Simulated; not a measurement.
# O4I2BiBa2, revPBE: a self-consistent calculation at fixed positions

Program: an electronic-structure code (development build), plane waves with its own PAW datasets. The cell is a crystal's, with a point defect. It was generated, and needn't be a real material.

## Input

Lengths are in Å, energies in eV and positions fractional. Keys for the starting density, mixing and convergence are left out.

```yaml
crystal:
  lattice:
    - [5.889669, 0.199862, -0.146812]
    - [2.713189, -6.826006, -0.158412]
    - [0.141278, -0.070578, -6.284816]
  atoms:
    - { symbol: O, position: [0.246593, 0.988883, 0.987056] }
    - { symbol: O, position: [0.761633, 0.998348, 0.495815] }
    - { symbol: O, position: [0.759934, 0.002548, 0.994374] }
    - { symbol: O, position: [0.256621, 0.990611, 0.507529] }
    - { symbol: I, position: [0.748117, 0.509726, 0.750498] }
    - { symbol: I, position: [0.243953, 0.493094, 0.247043] }
    - { symbol: Bi, position: [0.933756, 0.13511, 0.254388] }
    - { symbol: Ba, position: [0.38536, 0.217425, 0.751433] }
    - { symbol: Ba, position: [0.603328, 0.795087, 0.249338] }
kpoints:
  mp_grid: { grid: [3, 3, 3], shift: [0.5, 0.0, 0.0] }
magnetization:
  spin_polarized: false
scf:
  occupations: { method: fermi_dirac }
  lower_state_search: "off"
hamiltonian:
  pseudopotentials: { kind: paw }
  xc: revpbe
basis:
  ecutwfc: 420
```

## Result

- Free energy: -41634.5143 eV per cell, -4626.0571 eV per atom (its zero depends on the PAW datasets)
- Energy extrapolated to zero smearing: -41634.2830 eV per cell
- Valence electrons: 93
- k-points at the start of the run: 14
- Spin: not polarised

Electrons near each atom are the smooth valence density's integral over a sphere (radii in Å: O 0.95, I 1.40, Bi 1.40, Ba 1.40). The spheres may overlap, only waves up to 11 Å⁻¹ are summed, and the values aren't ionic charges.

| Atom | Electrons |
|---|---|
| O 1 | 5.41 |
| O 2 | 5.47 |
| O 3 | 5.42 |
| O 4 | 5.40 |
| I 5 | 15.09 |
| I 6 | 15.10 |
| Bi 7 | 12.59 |
| Ba 8 | 7.39 |
| Ba 9 | 7.41 |

Long-wave Fourier components of the smooth valence density, as its integral over the cell times exp(-iG·r), in electrons:

| h k l | d, Å | Re | Im |
|---|---|---|---|
| 0 1 0 | 6.912 | 5.01 | -8.70 |
| 0 0 1 | 6.278 | 0.06 | -11.5 |
| 1 0 0 | 5.545 | 1.20 | 4.37 |
| 1 1 0 | 5.279 | -0.58 | -4.82 |
| 0 1 1 | 4.708 | 1.64 | -6.80 |
| 0 1 -1 | 4.588 | -2.50 | 6.89 |
| 1 0 1 | 4.231 | -13.9 | -10.0 |
| 1 1 1 | 4.151 | 15.3 | -8.29 |
| 1 0 -1 | 4.085 | 13.7 | 9.20 |
| 1 1 -1 | 3.938 | -14.8 | 8.65 |
| 1 -1 0 | 3.752 | 7.81 | 9.42 |
| 1 2 0 | 3.511 | 10.5 | -8.67 |
| 0 2 0 | 3.456 | 32.9 | -7.39 |
| 1 -1 1 | 3.235 | 37.3 | -1.35 |

This state isn't known to be the ground state.
